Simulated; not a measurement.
# HgI2, PBE: a self-consistent calculation at fixed positions

Program: an electronic-structure code (development build), plane waves with its own PAW datasets. The cell is a known structure type with other elements put in, then strained and with its atoms displaced. It was generated, and needn't be a real material.

## Input

Lengths are in Å, energies in eV and positions fractional. Keys for the starting density, mixing and convergence are left out.

```yaml
crystal:
  lattice:
    - [4.440303, -0.053115, -0.050773]
    - [-2.26615, 3.951528, -0.041529]
    - [-2.313243, 1.216543, 6.99457]
  atoms:
    - { symbol: Hg, position: [0.050421, 0.00446, 0.009921] }
    - { symbol: I, position: [0.256043, 0.75848, 0.726161] }
    - { symbol: I, position: [0.749394, 0.263393, 0.275033] }
kpoints:
  mp_grid: { grid: [5, 5, 3], shift: [0.5, 0.0, 0.5] }
magnetization:
  spin_polarized: false
scf:
  occupations: { method: fermi_dirac }
  lower_state_search: "off"
hamiltonian:
  pseudopotentials: { kind: paw }
  xc: pbe
basis:
  ecutwfc: 420
```

## Result

- Free energy: -28839.7616 eV per cell, -9613.2539 eV per atom (its zero depends on the PAW datasets)
- Energy extrapolated to zero smearing: -28839.7592 eV per cell
- Valence electrons: 54
- k-points at the start of the run: 38
- Spin: not polarised

Electrons near each atom are the smooth valence density's integral over a sphere (radii in Å: Hg 1.40, I 1.40). The spheres may overlap, only waves up to 11 Å⁻¹ are summed, and the values aren't ionic charges.

| Atom | Electrons |
|---|---|
| Hg 1 | 18.34 |
| I 2 | 14.99 |
| I 3 | 15.01 |

Long-wave Fourier components of the smooth valence density, as the integral over the cell of the density times exp(-iG·r), in electrons:

| h k l | d, Å | Re | Im |
|---|---|---|---|
| 0 0 1 | 6.987 | 13.4 | -1.08 |
| 0 1 0 | 3.880 | 14.4 | -0.39 |
| 1 -1 -1 | 3.840 | 18.9 | -3.02 |
| 1 0 0 | 3.737 | 13.2 | -4.50 |
| 1 -1 0 | 3.654 | -9.66 | -5.31 |
| 1 0 -1 | 3.635 | -9.20 | -3.30 |
| 0 1 1 | 3.633 | -8.76 | 0.38 |
| 0 0 2 | 3.494 | -7.89 | -1.58 |
| 0 1 -1 | 3.193 | 34.0 | -0.91 |
| 1 -1 -2 | 3.135 | 32.4 | -0.97 |
| 1 0 1 | 3.036 | 31.9 | -5.11 |
| 1 0 -2 | 2.878 | 18.0 | -2.35 |
| 1 -1 1 | 2.852 | 13.4 | -4.01 |
| 0 1 2 | 2.816 | 17.6 | -2.25 |

This state isn't known to be the ground state.
